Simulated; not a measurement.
# Rb2O2Rh, a composed functional: a self-consistent calculation at fixed positions

Program: an electronic-structure code (development build), plane waves with its own PAW datasets. The cell is a known structure type with other elements put in, at an estimated volume. It was generated, and needn't be a real material.

## Input

Lengths are in Å, energies in eV and positions fractional. Keys for the starting density, mixing and convergence are left out.

```yaml
crystal:
  lattice:
    - [0.0, 4.155758, 0.0]
    - [4.155758, 0.0, 0.0]
    - [2.077879, 2.077879, -6.556841]
  atoms:
    - { symbol: Rb, position: [0.3451, 0.3451, 0.3098], spin: 0.0 }
    - { symbol: Rb, position: [0.6549, 0.6549, 0.6902], spin: 0.0 }
    - { symbol: O, position: [0.1273, 0.1273, 0.7454], spin: 0.0 }
    - { symbol: O, position: [0.8727, 0.8727, 0.2546], spin: 0.0 }
    - { symbol: Rh, position: [0.0, 0.0, 0.0], spin: 1.0 }
kpoints:
  mp_grid: { grid: [3, 3, 2], shift: [0, 0, 0] }
magnetization:
  spin_polarized: true
scf:
  occupations: { method: fermi_dirac, width: 0.0128 }
hamiltonian:
  pseudopotentials: { kind: paw }
  xc: { preset: r2scan0, exx: 0.201 }
basis:
  ecutwfc: 500
```

## Result

The hybrid ran on the mesh above. Its free energy and density were then corrected to a 5×5×3 mesh, by adding the change that an r2SCAN run showed between the two meshes.

- Free energy: -14105.0854 eV per cell, -2821.0171 eV per atom (its zero depends on the PAW datasets)
- Valence electrons: 47
- k-points at the start of the run: 8
- Spin: collinear
- Total spin moment of the cell: about 1.1 μB

Electrons near each atom are the smooth valence density's integral over a sphere (radii in Å: Rb 1.40, O 0.95, Rh 1.40). The spheres may overlap, only waves up to 11 Å⁻¹ are summed, and the values aren't ionic charges. The spin moments are the program's own, from other spheres that don't overlap.

| Atom | Electrons | Spin moment, μB |
|---|---|---|
| Rb 1 | 7.49 | 0.00 |
| Rb 2 | 7.49 | 0.00 |
| O 3 | 5.84 | 0.14 |
| O 4 | 5.84 | 0.14 |
| Rh 5 | 17.66 | 0.45 |

Long-wave Fourier components of the smooth valence density, as its integral over the cell times exp(-iG·r), in electrons:

| h k l | d, Å | Re | Im |
|---|---|---|---|
| 0 0 1 | 6.557 | 9.64 | 0.00 |
| 0 1 0 | 3.962 | 13.7 | 0.00 |
| 0 1 1 | 3.962 | 13.7 | 0.00 |
| 1 0 0 | 3.962 | 13.7 | 0.00 |
| 1 0 1 | 3.962 | 13.7 | 0.00 |
| 0 0 2 | 3.278 | -4.76 | 0.00 |
| 0 1 2 | 3.012 | 12.1 | 0.00 |
| 0 1 -1 | 3.012 | 12.1 | 0.00 |
| 1 0 2 | 3.012 | 12.1 | 0.00 |
| 1 0 -1 | 3.012 | 12.1 | 0.00 |
| 1 1 1 | 2.939 | 27.4 | 0.00 |
| 1 -1 0 | 2.939 | 27.2 | 0.00 |
| 1 1 0 | 2.682 | 6.48 | 0.00 |
| 1 1 2 | 2.682 | 6.47 | 0.00 |

This state isn't known to be the ground state.
